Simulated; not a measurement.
# O7YbAl2B2, PBE: a self-consistent calculation at fixed positions

Program: an electronic-structure code (development build), plane waves with its own PAW datasets. The cell is a known structure type with other elements put in, then strained and with its atoms displaced. It was generated, and needn't be a real material.

## Input

Lengths are in Å, energies in eV and positions fractional. Keys for the starting density, mixing and convergence are left out.

```yaml
crystal:
  lattice:
    - [2.409441, 4.166009, 0.01057]
    - [-2.430591, 4.178221, 0.010959]
    - [0.006418, -2.761184, 7.926708]
  atoms:
    - { symbol: O, position: [0.49476, 0.505097, 0.495497] }
    - { symbol: O, position: [0.32623, 0.976163, 0.799432] }
    - { symbol: O, position: [0.495448, 0.30293, 0.783201] }
    - { symbol: O, position: [0.962336, 0.544492, 0.796354] }
    - { symbol: O, position: [0.48028, 0.036904, 0.201136] }
    - { symbol: O, position: [0.997822, 0.689639, 0.205708] }
    - { symbol: O, position: [0.682028, 0.496591, 0.201568] }
    - { symbol: Yb, position: [0.999206, 0.987828, 0.998291] }
    - { symbol: Al, position: [0.573073, 0.603122, 0.708863] }
    - { symbol: Al, position: [0.426489, 0.441957, 0.278593] }
    - { symbol: B, position: [0.728419, 0.748491, 0.205162] }
    - { symbol: B, position: [0.240014, 0.272941, 0.789574] }
kpoints:
  mp_grid: { grid: [5, 4, 3], shift: [0.5, 0.5, 0.0] }
magnetization:
  spin_polarized: false
scf:
  occupations: { method: fermi_dirac }
  lower_state_search: "off"
hamiltonian:
  pseudopotentials: { kind: paw }
  xc: pbe
basis:
  ecutwfc: 420
```

## Result

- Free energy: -19167.2106 eV per cell, -1597.2676 eV per atom (its zero depends on the PAW datasets)
- Energy extrapolated to zero smearing: -19167.1976 eV per cell
- Valence electrons: 78
- k-points at the start of the run: 30
- Spin: not polarised

Electrons near each atom are the smooth valence density's integral over a sphere (radii in Å: O 0.95, Yb 1.40, Al 1.40, B 1.15). The spheres may overlap, only waves up to 11 Å⁻¹ are summed, and the values aren't ionic charges.

| Atom | Electrons |
|---|---|
| O 1 | 5.84 |
| O 2 | 6.06 |
| O 3 | 5.94 |
| O 4 | 6.03 |
| O 5 | 6.01 |
| O 6 | 6.15 |
| O 7 | 6.03 |
| Yb 8 | 22.04 |
| Al 9 | 4.53 |
| Al 10 | 4.46 |
| B 11 | 6.86 |
| B 12 | 6.13 |

Long-wave Fourier components of the smooth valence density, as its integral over the cell times exp(-iG·r), in electrons:

| h k l | d, Å | Re | Im |
|---|---|---|---|
| 0 0 1 | 7.934 | 26.4 | 0.16 |
| 0 1 0 | 4.134 | 8.00 | 2.74 |
| 1 0 0 | 4.116 | 7.00 | 0.56 |
| 1 1 -1 | 4.106 | 7.93 | 1.82 |
| 0 0 2 | 3.967 | -6.70 | -0.26 |
| 0 1 -1 | 3.954 | 15.4 | 1.09 |
| 1 1 0 | 3.943 | 11.8 | 2.27 |
| 1 0 -1 | 3.939 | 13.7 | 0.36 |
| 0 1 1 | 3.433 | 30.0 | 2.41 |
| 1 0 1 | 3.423 | 30.9 | 0.49 |
| 1 1 -2 | 3.408 | 31.9 | -0.08 |
| 1 1 1 | 3.146 | 9.33 | 0.71 |
| 0 1 -2 | 3.143 | 12.4 | 0.42 |
| 1 0 -2 | 3.136 | 11.3 | -1.47 |

This state isn't known to be the ground state.
